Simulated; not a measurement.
# F5MgPd, a composed functional: a self-consistent calculation at fixed positions

Program: an electronic-structure code (development build), plane waves with its own PAW datasets. The cell is a crystal's, with a point defect. It was generated, and needn't be a real material.

## Input

Lengths are in Å, energies in eV and positions fractional. Keys for the starting density, mixing and convergence are left out.

```yaml
crystal:
  lattice:
    - [2.552595, 4.248989, 0.024975]
    - [-2.426372, 4.176113, -0.001358]
    - [-0.018316, -2.796064, 4.656173]
  atoms:
    - { symbol: F, position: [0.246767, 0.618453, 0.779129] }
    - { symbol: F, position: [0.628776, 0.896199, 0.767668] }
    - { symbol: F, position: [0.765182, 0.375904, 0.231421] }
    - { symbol: F, position: [0.082568, 0.755223, 0.227957] }
    - { symbol: F, position: [0.367029, 0.089801, 0.229442] }
    - { symbol: Mg, position: [0.48943, 0.484697, 0.484979] }
    - { symbol: Pd, position: [0.011578, 0.996392, 0.00505] }
kpoints:
  mp_grid: { grid: [4, 5, 4], shift: [0.5, 0.0, 0.0] }
magnetization:
  spin_polarized: false
scf:
  occupations: { method: methfessel_paxton, width: 0.2725 }
  lower_state_search: "off"
hamiltonian:
  pseudopotentials: { kind: paw }
  xc: { exchange: r2scan, correlation: pbesol }
total_charge: -2
basis:
  ecutwfc: 500
```

## Result

- Free energy: -12966.4768 eV per cell, -1852.3538 eV per atom (its zero depends on the PAW datasets)
- Energy extrapolated to zero smearing: -12966.4689 eV per cell
- Valence electrons: 65
- k-points at the start of the run: 40
- Spin: not polarised

Electrons near each atom are the smooth valence density's integral over a sphere (radii in Å: F 0.96, Mg 1.40, Pd 1.40). The spheres may overlap, only waves up to 11 Å⁻¹ are summed, and the values aren't ionic charges.

| Atom | Electrons |
|---|---|
| F 1 | 6.88 |
| F 2 | 6.85 |
| F 3 | 6.87 |
| F 4 | 6.91 |
| F 5 | 6.94 |
| Mg 6 | 9.35 |
| Pd 7 | 18.98 |

Long-wave Fourier components of the smooth valence density, as its integral over the cell times exp(-iG·r), in electrons:

| h k l | d, Å | Re | Im |
|---|---|---|---|
| 0 0 1 | 4.664 | 10.9 | -7.51 |
| 1 0 0 | 4.160 | 3.90 | -4.71 |
| 0 1 0 | 4.043 | 7.51 | 5.94 |
| 1 1 -1 | 4.027 | 12.9 | 3.18 |
| 1 0 -1 | 3.670 | 20.6 | 4.05 |
| 0 1 -1 | 3.630 | 29.4 | 2.17 |
| 1 1 0 | 3.616 | 19.9 | 4.80 |
| 1 0 1 | 2.739 | 17.5 | -5.74 |
| 0 1 1 | 2.688 | 9.47 | 1.60 |
| 1 1 -2 | 2.684 | 19.6 | -3.45 |
| 1 -1 0 | 2.489 | 5.52 | -4.95 |
| 2 1 -1 | 2.477 | 2.08 | 4.12 |
| 1 2 -1 | 2.415 | 5.39 | -3.13 |
| 0 1 -2 | 2.341 | 3.46 | -2.58 |

This state isn't known to be the ground state.
